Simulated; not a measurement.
# S8SnMo6C, PBE: a self-consistent calculation at fixed positions

Program: an electronic-structure code (development build), plane waves with its own PAW datasets. The cell is a crystal's, with a point defect. It was generated, and needn't be a real material.

## Input

Lengths are in Å, energies in eV and positions fractional. Keys for the starting density, mixing and convergence are left out.

```yaml
crystal:
  lattice:
    - [6.693214, 0.089352, 0.00036]
    - [0.124401, 6.544152, -0.069485]
    - [0.035876, -0.034931, 6.605064]
  atoms:
    - { symbol: S, position: [0.381236, 0.116963, 0.749387] }
    - { symbol: S, position: [0.735745, 0.380302, 0.127072] }
    - { symbol: S, position: [0.132604, 0.745022, 0.378351] }
    - { symbol: S, position: [0.62226, 0.883371, 0.255509] }
    - { symbol: S, position: [0.250387, 0.626161, 0.875076] }
    - { symbol: S, position: [0.875713, 0.260643, 0.62096] }
    - { symbol: S, position: [0.255833, 0.239145, 0.240424] }
    - { symbol: S, position: [0.75684, 0.762291, 0.759146] }
    - { symbol: Sn, position: [0.00063, 0.004572, 0.010635] }
    - { symbol: Mo, position: [0.224492, 0.413613, 0.561271] }
    - { symbol: Mo, position: [0.557092, 0.245021, 0.418379] }
    - { symbol: Mo, position: [0.408415, 0.565209, 0.23012] }
    - { symbol: Mo, position: [0.771423, 0.575669, 0.44679] }
    - { symbol: Mo, position: [0.425307, 0.778723, 0.579681] }
    - { symbol: Mo, position: [0.578555, 0.433895, 0.766381] }
    - { symbol: C, position: [0.405957, 0.906105, 0.98256] }
kpoints:
  mp_grid: { grid: [3, 3, 3], shift: [0.5, 0.0, 0.0] }
magnetization:
  spin_polarized: false
scf:
  occupations: { method: fermi_dirac }
  lower_state_search: "off"
hamiltonian:
  pseudopotentials: { kind: paw }
  xc: pbe
basis:
  ecutwfc: 420
```

## Result

- Free energy: -43231.5462 eV per cell, -2701.9716 eV per atom (its zero depends on the PAW datasets)
- Energy extrapolated to zero smearing: -43231.4417 eV per cell
- Valence electrons: 150
- k-points at the start of the run: 14
- Spin: not polarised

Electrons near each atom are the smooth valence density's integral over a sphere (radii in Å: S 1.32, Sn 1.40, Mo 1.40, C 1.06). The spheres may overlap, only waves up to 11 Å⁻¹ are summed, and the values aren't ionic charges.

| Atom | Electrons |
|---|---|
| S 1 | 5.54 |
| S 2 | 5.47 |
| S 3 | 5.53 |
| S 4 | 5.38 |
| S 5 | 5.45 |
| S 6 | 5.48 |
| S 7 | 5.59 |
| S 8 | 5.46 |
| Sn 9 | 11.96 |
| Mo 10 | 12.90 |
| Mo 11 | 13.05 |
| Mo 12 | 12.96 |
| Mo 13 | 12.88 |
| Mo 14 | 12.88 |
| Mo 15 | 12.89 |
| C 16 | 3.27 |

Long-wave Fourier components of the smooth valence density, as its integral over the cell times exp(-iG·r), in electrons:

| h k l | d, Å | Re | Im |
|---|---|---|---|
| 1 0 0 | 6.690 | -31.3 | -4.14 |
| 0 0 1 | 6.604 | -25.6 | -0.05 |
| 0 1 0 | 6.541 | -25.5 | 0.75 |
| 1 1 0 | 4.755 | 19.5 | -2.67 |
| 1 0 1 | 4.714 | 16.0 | -1.56 |
| 1 0 -1 | 4.686 | 16.0 | -0.93 |
| 0 1 -1 | 4.685 | 22.2 | 2.04 |
| 0 1 1 | 4.611 | 22.9 | 2.14 |
| 1 -1 0 | 4.603 | 13.0 | -1.44 |
| 1 1 -1 | 3.873 | 10.3 | -0.05 |
| 1 1 1 | 3.845 | 21.8 | -3.36 |
| 1 -1 1 | 3.804 | 11.4 | 0.14 |
| 1 -1 -1 | 3.749 | 9.90 | 2.55 |
| 2 0 0 | 3.345 | 0.83 | 3.71 |

This state isn't known to be the ground state.
